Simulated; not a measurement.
# Sr2ZnN2, BLYP: a self-consistent calculation at fixed positions

Program: an electronic-structure code (development build), plane waves with its own PAW datasets. The cell matches entry 1005019 of the Crystallography Open Database, at 1.000 times its volume per atom.

## Input

Lengths are in Å, energies in eV and positions fractional. Keys for the starting density, mixing and convergence are left out.

```yaml
crystal:
  lattice:
    - [0.0, 3.856486, 0.0]
    - [3.856486, 0.0, 0.0]
    - [1.928243, 1.928243, -6.466974]
  atoms:
    - { symbol: Sr, position: [0.3409, 0.3409, 0.3182] }
    - { symbol: Sr, position: [0.6591, 0.6591, 0.6818] }
    - { symbol: Zn, position: [0.0, 0.0, 0.0] }
    - { symbol: "N", position: [0.1449, 0.1449, 0.7102] }
    - { symbol: "N", position: [0.8551, 0.8551, 0.2898] }
kpoints:
  mp_grid: { grid: [5, 5, 3], shift: [0.0, 0.0, 0.5] }
magnetization:
  spin_polarized: false
scf:
  occupations: { method: fermi_dirac, width: 0.064 }
  lower_state_search: "off"
hamiltonian:
  pseudopotentials: { kind: paw }
  xc: blyp
basis:
  ecutwfc: 420
```

## Result

- Free energy: -11215.9287 eV per cell, -2243.1857 eV per atom (its zero depends on the PAW datasets)
- Energy extrapolated to zero smearing: -11215.9287 eV per cell
- Valence electrons: 42
- k-points at the start of the run: 24
- Spin: not polarised

Electrons near each atom are the smooth valence density's integral over a sphere (radii in Å: Sr 1.40, Zn 1.40, N 1.02). The spheres may overlap, only waves up to 11 Å⁻¹ are summed, and the values aren't ionic charges.

| Atom | Electrons |
|---|---|
| Sr 1 | 8.10 |
| Sr 2 | 8.10 |
| Zn 3 | 11.88 |
| N 4 | 4.76 |
| N 5 | 4.76 |

Long-wave Fourier components of the smooth valence density, as its integral over the cell times exp(-iG·r), in electrons:

| h k l | d, Å | Re | Im |
|---|---|---|---|
| 0 0 1 | 6.467 | 1.70 | 0.00 |
| 0 1 0 | 3.696 | 8.14 | 0.00 |
| 0 1 1 | 3.696 | 8.14 | 0.00 |
| 1 0 0 | 3.696 | 8.14 | 0.00 |
| 1 0 1 | 3.696 | 8.14 | 0.00 |
| 0 0 2 | 3.233 | -4.84 | 0.00 |
| 0 1 2 | 2.874 | 10.8 | 0.00 |
| 0 1 -1 | 2.874 | 10.8 | 0.00 |
| 1 0 2 | 2.874 | 10.8 | 0.00 |
| 1 0 -1 | 2.874 | 10.8 | 0.00 |
| 1 1 1 | 2.727 | 22.6 | 0.00 |
| 1 -1 0 | 2.727 | 22.6 | 0.00 |
| 1 1 0 | 2.513 | 2.97 | 0.00 |
| 1 1 2 | 2.513 | 2.97 | 0.00 |

This state isn't known to be the ground state.
